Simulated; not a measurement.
# Pr4C4Si3, PBE: a self-consistent calculation at fixed positions

Program: an electronic-structure code (development build), plane waves with its own PAW datasets. The cell is a slab in vacuum. It was generated, and needn't be a real material.

## Input

Lengths are in Å, energies in eV and positions fractional. Keys for the starting density, mixing and convergence are left out.

```yaml
crystal:
  lattice:
    - [3.880892, 0.0, 0.0]
    - [-0.069246, 3.896829, 0.0]
    - [0.0, 0.0, 22.028712]
  atoms:
    - { symbol: Pr, position: [0.006231, 0.297732, 0.136683] }
    - { symbol: Pr, position: [0.113439, 0.139956, 0.519127] }
    - { symbol: Pr, position: [0.484645, 0.778865, 0.253621] }
    - { symbol: Pr, position: [0.651587, 0.647879, 0.403862] }
    - { symbol: C, position: [0.989403, 0.278855, 0.261087] }
    - { symbol: C, position: [0.148268, 0.123981, 0.395188] }
    - { symbol: C, position: [0.498208, 0.79137, 0.145956] }
    - { symbol: C, position: [0.639545, 0.644738, 0.513535] }
    - { symbol: Si, position: [0.06495, 0.203438, 0.327799] }
    - { symbol: Si, position: [0.494245, 0.794073, 0.076496] }
    - { symbol: Si, position: [0.533522, 0.268257, 0.030375] }
kpoints:
  mp_grid: { grid: [5, 5, 1], shift: [0.0, 0.5, 0.0] }
magnetization:
  spin_polarized: false
scf:
  occupations: { method: fermi_dirac }
  lower_state_search: "off"
hamiltonian:
  pseudopotentials: { kind: paw }
  xc: pbe
basis:
  ecutwfc: 420
```

## Result

- Free energy: -30642.7931 eV per cell, -2785.7085 eV per atom (its zero depends on the PAW datasets)
- Energy extrapolated to zero smearing: -30642.0503 eV per cell
- Valence electrons: 80
- k-points at the start of the run: 13
- Spin: not polarised

Electrons near each atom are the smooth valence density's integral over a sphere (radii in Å: Pr 1.40, C 1.06, Si 1.40). The spheres may overlap, only waves up to 11 Å⁻¹ are summed, and the values aren't ionic charges.

| Atom | Electrons |
|---|---|
| Pr 1 | 10.46 |
| Pr 2 | 10.34 |
| Pr 3 | 10.51 |
| Pr 4 | 10.50 |
| C 5 | 4.00 |
| C 6 | 3.98 |
| C 7 | 4.09 |
| C 8 | 3.46 |
| Si 9 | 5.36 |
| Si 10 | 4.73 |
| Si 11 | 3.47 |

Long-wave Fourier components of the smooth valence density, as its integral over the cell times exp(-iG·r), in electrons:

| h k l | d, Å | Re | Im |
|---|---|---|---|
| 0 0 1 | 22.029 | -14.6 | -43.3 |
| 0 0 2 | 11.014 | 5.65 | -4.32 |
| 0 0 3 | 7.343 | -14.8 | -6.66 |
| 0 0 4 | 5.507 | 2.50 | -1.61 |
| 0 0 5 | 4.406 | -6.14 | 3.39 |
| 0 1 0 | 3.897 | 0.72 | -1.08 |
| 1 0 0 | 3.880 | -0.89 | -0.02 |
| 0 1 1 | 3.837 | 0.95 | -1.17 |
| 0 1 -1 | 3.837 | -4.51 | -3.47 |
| 1 0 1 | 3.821 | -1.69 | 2.51 |
| 1 0 -1 | 3.821 | -3.55 | -2.95 |
| 0 1 2 | 3.674 | -5.30 | -6.41 |
| 0 1 -2 | 3.674 | 6.86 | -3.94 |
| 0 0 6 | 3.671 | -4.35 | -2.59 |

This state isn't known to be the ground state.
